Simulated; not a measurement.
# Ga12N11, r2SCAN: a self-consistent calculation at fixed positions

Program: an electronic-structure code (development build), plane waves with its own PAW datasets. The cell is a crystal's, with a point defect. It was generated, and needn't be a real material.

## Input

Lengths are in Å, energies in eV and positions fractional. Keys for the starting density, mixing and convergence are left out.

```yaml
crystal:
  lattice:
    - [0.0, 4.45815565, 4.45815565]
    - [4.45815565, 0.0, 4.45815565]
    - [6.68723347, 6.68723347, 0.0]
  atoms:
    - { symbol: Ga, position: [0.0, 0.0, 0.0] }
    - { symbol: Ga, position: [0.0, 0.0, 0.333333333] }
    - { symbol: Ga, position: [0.0, 0.0, 0.666666667] }
    - { symbol: Ga, position: [0.0, 0.5, 0.0] }
    - { symbol: Ga, position: [0.0, 0.5, 0.333333333] }
    - { symbol: Ga, position: [0.024186494, 0.491937835, 0.66129189], spin: 0.25 }
    - { symbol: Ga, position: [0.5, 0.0, 0.0] }
    - { symbol: Ga, position: [0.5, 0.0, 0.333333333] }
    - { symbol: Ga, position: [0.491937835, 0.024186494, 0.66129189], spin: 0.25 }
    - { symbol: Ga, position: [0.491937835, 0.491937835, 0.016124329], spin: 0.25 }
    - { symbol: Ga, position: [0.5, 0.5, 0.333333333] }
    - { symbol: Ga, position: [0.491937835, 0.491937835, 0.66129189], spin: 0.25 }
    - { symbol: "N", position: [0.125, 0.125, 0.083333333] }
    - { symbol: "N", position: [0.125, 0.125, 0.416666667] }
    - { symbol: "N", position: [0.125, 0.125, 0.75] }
    - { symbol: "N", position: [0.125, 0.625, 0.083333333] }
    - { symbol: "N", position: [0.125, 0.625, 0.416666667] }
    - { symbol: "N", position: [0.125, 0.625, 0.75] }
    - { symbol: "N", position: [0.625, 0.125, 0.083333333] }
    - { symbol: "N", position: [0.625, 0.125, 0.416666667] }
    - { symbol: "N", position: [0.625, 0.125, 0.75] }
    - { symbol: "N", position: [0.625, 0.625, 0.083333333] }
    - { symbol: "N", position: [0.625, 0.625, 0.416666667] }
kpoints:
  mp_grid: { grid: [4, 4, 3], shift: [0.5, 0.5, 0.0] }
magnetization:
  spin_polarized: true
scf:
  occupations: { method: fermi_dirac, width: 0.0241 }
hamiltonian:
  pseudopotentials: { kind: paw }
  xc: r2scan
basis:
  ecutwfc: 500
total_charge: 2
```

## Result

- Free energy: -49749.2108 eV per cell, -2163.0092 eV per atom (its zero depends on the PAW datasets)
- Energy extrapolated to zero smearing: -49749.2086 eV per cell
- Valence electrons: 209
- k-points at the start of the run: 16
- Spin: collinear, with every site's spin moment under 0.01 μB

Electrons near each atom are the smooth valence density's integral over a sphere (radii in Å: Ga 1.40, N 1.02). The spheres may overlap, only waves up to 11 Å⁻¹ are summed, and the values aren't ionic charges.

| Atom | Electrons |
|---|---|
| Ga 1 | 13.08 |
| Ga 2 | 13.09 |
| Ga 3 | 13.08 |
| Ga 4 | 13.08 |
| Ga 5 | 13.08 |
| Ga 6 | 12.82 |
| Ga 7 | 13.08 |
| Ga 8 | 13.08 |
| Ga 9 | 12.82 |
| Ga 10 | 12.83 |
| Ga 11 | 13.06 |
| Ga 12 | 12.82 |
| N 13 | 5.04 |
| N 14 | 5.04 |
| N 15 | 5.06 |
| N 16 | 5.05 |
| N 17 | 5.05 |
| N 18 | 5.06 |
| N 19 | 5.05 |
| N 20 | 5.05 |
| N 21 | 5.06 |
| N 22 | 5.04 |
| N 23 | 5.04 |

Long-wave Fourier components of the smooth valence density, as its integral over the cell times exp(-iG·r), in electrons:

| h k l | d, Å | Re | Im |
|---|---|---|---|
| 0 0 1 | 7.722 | -1.09 | -6.80 |
| 1 1 1 | 5.460 | -7.25 | -1.54 |
| 0 1 0 | 5.148 | 3.26 | -6.65 |
| 1 0 0 | 5.148 | 3.26 | -6.65 |
| 0 1 1 | 5.148 | 5.94 | 5.33 |
| 1 0 1 | 5.148 | 5.94 | 5.33 |
| 1 1 0 | 4.458 | -0.01 | 8.59 |
| 1 1 2 | 4.458 | 2.14 | -6.64 |
| 0 0 2 | 3.861 | 5.98 | -2.93 |
| 0 1 -1 | 3.746 | -4.54 | -3.17 |
| 1 0 -1 | 3.746 | -4.54 | -3.17 |
| 0 1 2 | 3.746 | -5.54 | 5.85 |
| 1 0 2 | 3.746 | -5.54 | 5.85 |
| 1 -1 0 | 3.152 | -3.32 | 0.00 |

This state isn't known to be the ground state.
